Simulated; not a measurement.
# Pd, a composed functional: a self-consistent calculation at fixed positions

Program: an electronic-structure code (development build), plane waves with its own PAW datasets. The cell is a known structure type with other elements put in, at an estimated volume. It was generated, and needn't be a real material.

## Input

Lengths are in Å, energies in eV and positions fractional. Keys for the starting density, mixing and convergence are left out.

```yaml
crystal:
  lattice:
    - [0.0, 1.879084, 1.879084]
    - [1.879084, 0.0, 1.879084]
    - [1.879084, 1.879084, 0.0]
  atoms:
    - { symbol: Pd, position: [0.0, 0.0, 0.0] }
kpoints:
  mp_grid: { grid: [8, 8, 8], shift: [0.0, 0.0, 0.0] }
magnetization:
  spin_polarized: false
scf:
  occupations: { method: fermi_dirac }
  lower_state_search: "off"
hamiltonian:
  pseudopotentials: { kind: paw }
  xc: { exchange: { slater: 0.34, rpbe: 0.66 }, correlation: lyp }
basis:
  ecutwfc: 420
```

## Result

- Free energy: -6913.5026 eV per cell, -6913.5026 eV per atom (its zero depends on the PAW datasets)
- Energy extrapolated to zero smearing: -6913.4743 eV per cell
- Valence electrons: 18
- k-points at the start of the run: 29
- Spin: not polarised

Electrons near each atom are the smooth valence density's integral over a sphere (radii in Å: Pd 1.40). The spheres may overlap, only waves up to 11 Å⁻¹ are summed, and the values aren't ionic charges.

| Atom | Electrons |
|---|---|
| Pd 1 | 17.63 |

Long-wave Fourier components of the smooth valence density, as its integral over the cell times exp(-iG·r), in electrons:

| h k l | d, Å | Re | Im |
|---|---|---|---|
| 0 0 1 | 2.170 | 8.29 | 0.00 |
| 0 1 0 | 2.170 | 8.29 | 0.00 |
| 1 0 0 | 2.170 | 8.29 | 0.00 |
| 1 1 1 | 2.170 | 8.29 | 0.00 |
| 0 1 1 | 1.879 | 6.70 | 0.00 |
| 1 0 1 | 1.879 | 6.70 | 0.00 |
| 1 1 0 | 1.879 | 6.70 | 0.00 |
| 0 1 -1 | 1.329 | 2.98 | 0.00 |
| 1 0 -1 | 1.329 | 2.98 | 0.00 |
| 1 1 2 | 1.329 | 2.98 | 0.00 |
| 1 -1 0 | 1.329 | 2.98 | 0.00 |
| 1 2 1 | 1.329 | 2.98 | 0.00 |
| 2 1 1 | 1.329 | 2.98 | 0.00 |
| 0 1 2 | 1.133 | 1.58 | 0.00 |

This state isn't known to be the ground state.
